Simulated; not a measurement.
# Os2P4, PBE: a self-consistent calculation at fixed positions

Program: an electronic-structure code (development build), plane waves with its own PAW datasets. The cell is strained, with displaced atoms. It was generated, and needn't be a real material.

## Input

Lengths are in Å, energies in eV and positions fractional. Keys for the starting density, mixing and convergence are left out.

```yaml
crystal:
  lattice:
    - [4.950832, 0.121212, -0.008029]
    - [0.140244, 5.784079, -0.110642]
    - [-0.004593, -0.054706, 2.91519]
  atoms:
    - { symbol: Os, position: [0.01117, 0.96838, 0.993909] }
    - { symbol: Os, position: [0.486821, 0.507692, 0.50739] }
    - { symbol: P, position: [0.207159, 0.404365, 0.066807] }
    - { symbol: P, position: [0.868663, 0.641219, 0.023072] }
    - { symbol: P, position: [0.641649, 0.153688, 0.421836] }
    - { symbol: P, position: [0.350349, 0.904151, 0.495963] }
kpoints:
  mp_grid: { grid: [4, 3, 6], shift: [0.5, 0.5, 0.0] }
magnetization:
  spin_polarized: false
scf:
  occupations: { method: fermi_dirac, width: 0.0424 }
  lower_state_search: "off"
hamiltonian:
  pseudopotentials: { kind: paw }
  xc: pbe
basis:
  ecutwfc: 420
```

## Result

- Free energy: -25791.1553 eV per cell, -4298.5259 eV per atom (its zero depends on the PAW datasets)
- Energy extrapolated to zero smearing: -25791.1552 eV per cell
- Valence electrons: 52
- k-points at the start of the run: 36
- Spin: not polarised

Electrons near each atom are the smooth valence density's integral over a sphere (radii in Å: Os 1.40, P 1.39). The spheres may overlap, only waves up to 11 Å⁻¹ are summed, and the values aren't ionic charges.

| Atom | Electrons |
|---|---|
| Os 1 | 15.58 |
| Os 2 | 15.87 |
| P 3 | 5.94 |
| P 4 | 5.49 |
| P 5 | 5.29 |
| P 6 | 5.55 |

Long-wave Fourier components of the smooth valence density, as the integral over the cell of the density times exp(-iG·r), in electrons:

| h k l | d, Å | Re | Im |
|---|---|---|---|
| 0 1 0 | 5.776 | -0.51 | 3.19 |
| 1 0 0 | 4.946 | -0.89 | -2.93 |
| 1 1 0 | 3.851 | 18.3 | 3.67 |
| 1 -1 0 | 3.670 | 17.5 | -2.59 |
| 0 0 1 | 2.914 | 0.03 | -1.04 |
| 0 2 0 | 2.888 | 16.9 | 2.68 |
| 0 1 -1 | 2.642 | 12.9 | 1.64 |
| 0 1 1 | 2.563 | 11.2 | 1.80 |
| 1 2 0 | 2.549 | 2.92 | 0.79 |
| 1 0 -1 | 2.513 | 17.1 | 0.01 |
| 1 0 1 | 2.509 | 17.3 | 0.14 |
| 2 0 0 | 2.473 | 12.7 | 0.71 |
| 1 -2 0 | 2.443 | -3.72 | -5.17 |
| 1 1 -1 | 2.354 | -2.30 | 0.56 |

This state isn't known to be the ground state.
